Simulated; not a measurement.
# Pr2Fe2O2As2, PBE: a self-consistent calculation at fixed positions

Program: an electronic-structure code (development build), plane waves with its own PAW datasets. The cell is disordered. It was generated, and needn't be a real material.

## Input

Lengths are in Å, energies in eV and positions fractional. Keys for the starting density, mixing and convergence are left out.

```yaml
crystal:
  lattice:
    - [5.362899, 0.270379, 0.167252]
    - [0.731164, 5.373598, -0.197539]
    - [0.460263, 0.014706, 4.953125]
  atoms:
    - { symbol: Pr, position: [0.089705, 0.273054, 0.127427] }
    - { symbol: Pr, position: [0.555868, 0.593398, 0.909493] }
    - { symbol: Fe, position: [0.661354, 0.007147, 0.239555] }
    - { symbol: Fe, position: [0.212985, 0.795571, 0.408476] }
    - { symbol: O, position: [0.834502, 0.118542, 0.657751] }
    - { symbol: O, position: [0.822287, 0.811967, 0.562892] }
    - { symbol: As, position: [0.018354, 0.800315, 0.895682] }
    - { symbol: As, position: [0.356131, 0.25075, 0.590929] }
kpoints:
  mp_grid: { grid: [4, 4, 4], shift: [0.5, 0.5, 0.5] }
magnetization:
  spin_polarized: false
scf:
  occupations: { method: fermi_dirac }
  lower_state_search: "off"
hamiltonian:
  pseudopotentials: { kind: paw }
  xc: pbe
basis:
  ecutwfc: 420
```

## Result

- Free energy: -33671.6162 eV per cell, -4208.9520 eV per atom (its zero depends on the PAW datasets)
- Energy extrapolated to zero smearing: -33671.1868 eV per cell
- Valence electrons: 100
- k-points at the start of the run: 32
- Spin: not polarised

Electrons near each atom are the smooth valence density's integral over a sphere (radii in Å: Pr 1.40, Fe 1.40, O 0.95, As 1.40). The spheres may overlap, only waves up to 11 Å⁻¹ are summed, and the values aren't ionic charges.

| Atom | Electrons |
|---|---|
| Pr 1 | 10.53 |
| Pr 2 | 10.50 |
| Fe 3 | 15.58 |
| Fe 4 | 15.44 |
| O 5 | 5.45 |
| O 6 | 5.56 |
| As 7 | 14.34 |
| As 8 | 14.09 |

Long-wave Fourier components of the smooth valence density, as its integral over the cell times exp(-iG·r), in electrons:

| h k l | d, Å | Re | Im |
|---|---|---|---|
| 0 1 0 | 5.330 | 18.9 | 9.45 |
| 1 0 0 | 5.237 | 4.74 | -5.80 |
| 0 0 1 | 4.931 | -5.08 | -2.08 |
| 1 1 0 | 4.143 | 3.37 | 21.7 |
| 1 0 1 | 3.848 | 7.50 | 13.7 |
| 0 1 -1 | 3.703 | -8.18 | 15.3 |
| 0 1 1 | 3.542 | -8.66 | -7.21 |
| 1 -1 0 | 3.428 | 5.96 | -1.31 |
| 1 0 -1 | 3.378 | 6.41 | 6.79 |
| 1 1 1 | 3.284 | -1.72 | -3.09 |
| 1 1 -1 | 3.071 | 2.96 | -12.0 |
| 1 -1 1 | 2.978 | 20.5 | 24.7 |
| 1 -1 -1 | 2.676 | -9.18 | -13.4 |
| 0 2 0 | 2.665 | -20.4 | 6.00 |

This state isn't known to be the ground state.
